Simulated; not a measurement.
# Lu4Ge8Pd4, PBE: a self-consistent calculation at fixed positions

Program: an electronic-structure code (development build), plane waves with its own PAW datasets. The cell is a known structure type with other elements put in, then strained and with its atoms displaced. It was generated, and needn't be a real material.

## Input

Lengths are in Å, energies in eV and positions fractional. Keys for the starting density, mixing and convergence are left out.

```yaml
crystal:
  lattice:
    - [-0.128392, 8.450191, 0.213306]
    - [4.145792, -0.062418, -0.019735]
    - [2.046657, 3.994441, -7.657678]
  atoms:
    - { symbol: Lu, position: [0.795507, 0.299062, 0.404917] }
    - { symbol: Lu, position: [0.199742, 0.690411, 0.600983] }
    - { symbol: Lu, position: [0.755552, 0.50193, 0.999716] }
    - { symbol: Lu, position: [0.236571, 0.513148, 0.002602] }
    - { symbol: Ge, position: [0.92826, 0.918648, 0.153024] }
    - { symbol: Ge, position: [0.079443, 0.091069, 0.847964] }
    - { symbol: Ge, position: [0.465906, 0.296344, 0.384703] }
    - { symbol: Ge, position: [0.143096, 0.304873, 0.3959] }
    - { symbol: Ge, position: [0.542296, 0.698627, 0.60309] }
    - { symbol: Ge, position: [0.847376, 0.69752, 0.614471] }
    - { symbol: Ge, position: [0.582523, 0.08085, 0.839735] }
    - { symbol: Ge, position: [0.417904, 0.919507, 0.153665] }
    - { symbol: Pd, position: [0.389739, 0.146096, 0.711603] }
    - { symbol: Pd, position: [0.906022, 0.145703, 0.704083] }
    - { symbol: Pd, position: [0.603111, 0.858198, 0.294112] }
    - { symbol: Pd, position: [0.103999, 0.839485, 0.293419] }
kpoints:
  mp_grid: { grid: [3, 5, 3], shift: [0.0, 0.5, 0.0] }
magnetization:
  spin_polarized: false
scf:
  occupations: { method: fermi_dirac }
  lower_state_search: "off"
hamiltonian:
  pseudopotentials: { kind: paw }
  xc: pbe
basis:
  ecutwfc: 420
```

## Result

- Free energy: -121189.0896 eV per cell, -7574.3181 eV per atom (its zero depends on the PAW datasets)
- Energy extrapolated to zero smearing: -121188.9934 eV per cell
- Valence electrons: 284
- k-points at the start of the run: 23
- Spin: not polarised

Electrons near each atom are the smooth valence density's integral over a sphere (radii in Å: Lu 1.40, Ge 1.40, Pd 1.40). The spheres may overlap, only waves up to 11 Å⁻¹ are summed, and the values aren't ionic charges.

| Atom | Electrons |
|---|---|
| Lu 1 | 23.06 |
| Lu 2 | 23.07 |
| Lu 3 | 22.83 |
| Lu 4 | 22.85 |
| Ge 5 | 13.47 |
| Ge 6 | 13.55 |
| Ge 7 | 13.43 |
| Ge 8 | 13.48 |
| Ge 9 | 13.41 |
| Ge 10 | 13.45 |
| Ge 11 | 13.24 |
| Ge 12 | 13.27 |
| Pd 13 | 17.83 |
| Pd 14 | 17.91 |
| Pd 15 | 17.88 |
| Pd 16 | 17.90 |

Long-wave Fourier components of the smooth valence density, as its integral over the cell times exp(-iG·r), in electrons:

| h k l | d, Å | Re | Im |
|---|---|---|---|
| 0 0 1 | 7.747 | -20.3 | 0.58 |
| 1 0 0 | 7.574 | 8.38 | -0.60 |
| 1 0 1 | 7.258 | 7.51 | -0.09 |
| 1 0 -1 | 4.508 | -8.40 | -3.18 |
| 1 0 2 | 4.309 | -9.30 | -0.10 |
| 2 0 1 | 4.220 | -29.0 | -1.32 |
| 0 1 1 | 4.012 | 8.49 | 2.01 |
| 0 1 0 | 3.995 | 4.95 | 1.28 |
| 0 0 2 | 3.873 | -2.61 | -0.80 |
| 2 0 0 | 3.787 | -18.4 | -5.14 |
| 1 -1 0 | 3.765 | -19.1 | 0.60 |
| 1 1 1 | 3.677 | -12.3 | -2.49 |
| 2 0 2 | 3.629 | -16.9 | -1.76 |
| 1 -1 -1 | 3.427 | 11.9 | -5.04 |

This state isn't known to be the ground state.
